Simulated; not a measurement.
# W3Al6, PBE0: a self-consistent calculation at fixed positions

Program: an electronic-structure code (development build), plane waves with its own PAW datasets. The cell is strained, with displaced atoms. It was generated, and needn't be a real material.

## Input

Lengths are in Å, energies in eV and positions fractional. Keys for the starting density, mixing and convergence are left out.

```yaml
crystal:
  lattice:
    - [4.687928, 0.100726, 0.063154]
    - [-2.256733, 3.946031, 0.001778]
    - [0.08797, 0.053649, 6.686526]
  atoms:
    - { symbol: W, position: [0.490457, 0.487671, 0.173886] }
    - { symbol: W, position: [0.955856, 0.486923, 0.804728] }
    - { symbol: W, position: [0.470394, 0.999585, 0.494246] }
    - { symbol: Al, position: [0.873788, 0.166108, 0.146349] }
    - { symbol: Al, position: [0.663638, 0.842535, 0.837317] }
    - { symbol: Al, position: [0.841412, 0.696484, 0.491528] }
    - { symbol: Al, position: [0.166317, 0.830165, 0.196644] }
    - { symbol: Al, position: [0.3325, 0.129788, 0.844406] }
    - { symbol: Al, position: [0.113331, 0.318997, 0.522148] }
kpoints:
  mp_grid: { grid: [3, 3, 2], shift: [0, 0, 0] }
magnetization:
  spin_polarized: false
scf:
  occupations: { method: fermi_dirac }
hamiltonian:
  pseudopotentials: { kind: paw }
  xc: pbe0
basis:
  ecutwfc: 420
```

## Result

The hybrid ran on the mesh above. Its free energy and density were then corrected to a 5×5×3 mesh, by adding the change that a PBE run showed between the two meshes.

- Free energy: -34375.3471 eV per cell, -3819.4830 eV per atom (its zero depends on the PAW datasets)
- Valence electrons: 60
- k-points at the start of the run: 10
- Spin: not polarised

Electrons near each atom are the smooth valence density's integral over a sphere (radii in Å: W 1.40, Al 1.40). The spheres may overlap, only waves up to 11 Å⁻¹ are summed, and the values aren't ionic charges.

| Atom | Electrons |
|---|---|
| W 1 | 12.62 |
| W 2 | 12.83 |
| W 3 | 12.69 |
| Al 4 | 2.69 |
| Al 5 | 2.75 |
| Al 6 | 2.95 |
| Al 7 | 2.87 |
| Al 8 | 2.75 |
| Al 9 | 2.91 |

Long-wave Fourier components of the smooth valence density, as its integral over the cell times exp(-iG·r), in electrons:

| h k l | d, Å | Re | Im |
|---|---|---|---|
| 0 0 1 | 6.684 | -2.41 | 0.29 |
| 1 0 0 | 4.118 | -7.96 | 0.35 |
| 0 1 0 | 3.993 | -7.75 | -1.31 |
| 1 -1 0 | 3.966 | -8.22 | -3.55 |
| 1 0 1 | 3.555 | 3.18 | 16.4 |
| 1 0 -1 | 3.458 | 8.96 | -11.9 |
| 0 1 1 | 3.452 | -13.2 | -1.56 |
| 1 -1 1 | 3.433 | 9.89 | -12.9 |
| 0 1 -1 | 3.405 | -13.7 | -0.16 |
| 1 -1 -1 | 3.390 | 7.49 | 14.9 |
| 0 0 2 | 3.342 | -2.91 | -0.86 |
| 1 0 2 | 2.635 | -8.17 | 5.75 |
| 0 1 2 | 2.583 | 13.4 | 2.23 |
| 1 -1 2 | 2.574 | -3.51 | -8.76 |

This state isn't known to be the ground state.
